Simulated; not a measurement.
# Ba2Re2Cl2, PBEsol: a self-consistent calculation at fixed positions

Program: an electronic-structure code (development build), plane waves with its own PAW datasets. The cell is a known structure type with other elements put in, at an estimated volume. It was generated, and needn't be a real material.

## Input

Lengths are in Å, energies in eV and positions fractional. Keys for the starting density, mixing and convergence are left out.

```yaml
crystal:
  lattice:
    - [4.541038, 0.0, 0.0]
    - [0.0, 4.541038, 0.0]
    - [0.0, 0.0, 7.419364]
  atoms:
    - { symbol: Ba, position: [0.0, 0.5, 0.215] }
    - { symbol: Ba, position: [0.5, 0.0, 0.785] }
    - { symbol: Re, position: [0.0, 0.0, 0.0] }
    - { symbol: Re, position: [0.5, 0.5, 0.0] }
    - { symbol: Cl, position: [0.0, 0.5, 0.65] }
    - { symbol: Cl, position: [0.5, 0.0, 0.35] }
kpoints:
  mp_grid: { grid: [4, 4, 3], shift: [0.0, 0.0, 0.0] }
magnetization:
  spin_polarized: false
scf:
  occupations: { method: fermi_dirac }
  lower_state_search: "off"
hamiltonian:
  pseudopotentials: { kind: paw }
  xc: pbesol
basis:
  ecutwfc: 420
```

## Result

- Free energy: -35315.4385 eV per cell, -5885.9064 eV per atom (its zero depends on the PAW datasets)
- Energy extrapolated to zero smearing: -35315.2648 eV per cell
- Valence electrons: 64
- k-points at the start of the run: 12
- Spin: not polarised

Electrons near each atom are the smooth valence density's integral over a sphere (radii in Å: Ba 1.40, Re 1.40, Cl 1.28). The spheres may overlap, only waves up to 11 Å⁻¹ are summed, and the values aren't ionic charges.

| Atom | Electrons |
|---|---|
| Ba 1 | 7.70 |
| Ba 2 | 7.70 |
| Re 3 | 13.57 |
| Re 4 | 13.57 |
| Cl 5 | 6.14 |
| Cl 6 | 6.14 |

Long-wave Fourier components of the smooth valence density, as its integral over the cell times exp(-iG·r), in electrons:

| h k l | d, Å | Re | Im |
|---|---|---|---|
| 0 0 1 | 7.419 | 23.1 | 0.00 |
| 0 1 1 | 3.873 | 0.00 | 2.25 |
| 0 1 -1 | 3.873 | 0.00 | -2.25 |
| 1 0 1 | 3.873 | 0.00 | -2.25 |
| 1 0 -1 | 3.873 | 0.00 | 2.25 |
| 0 0 2 | 3.710 | 8.65 | 0.00 |
| 1 1 0 | 3.211 | 2.20 | 0.00 |
| 1 -1 0 | 3.211 | 2.20 | 0.00 |
| 1 1 1 | 2.947 | 18.7 | 0.00 |
| 1 1 -1 | 2.947 | 18.7 | 0.00 |
| 1 -1 1 | 2.947 | 18.7 | 0.00 |
| 1 -1 -1 | 2.947 | 18.7 | 0.00 |
| 0 1 2 | 2.873 | 0.00 | 8.96 |
| 0 1 -2 | 2.873 | 0.00 | -8.96 |

This state isn't known to be the ground state.
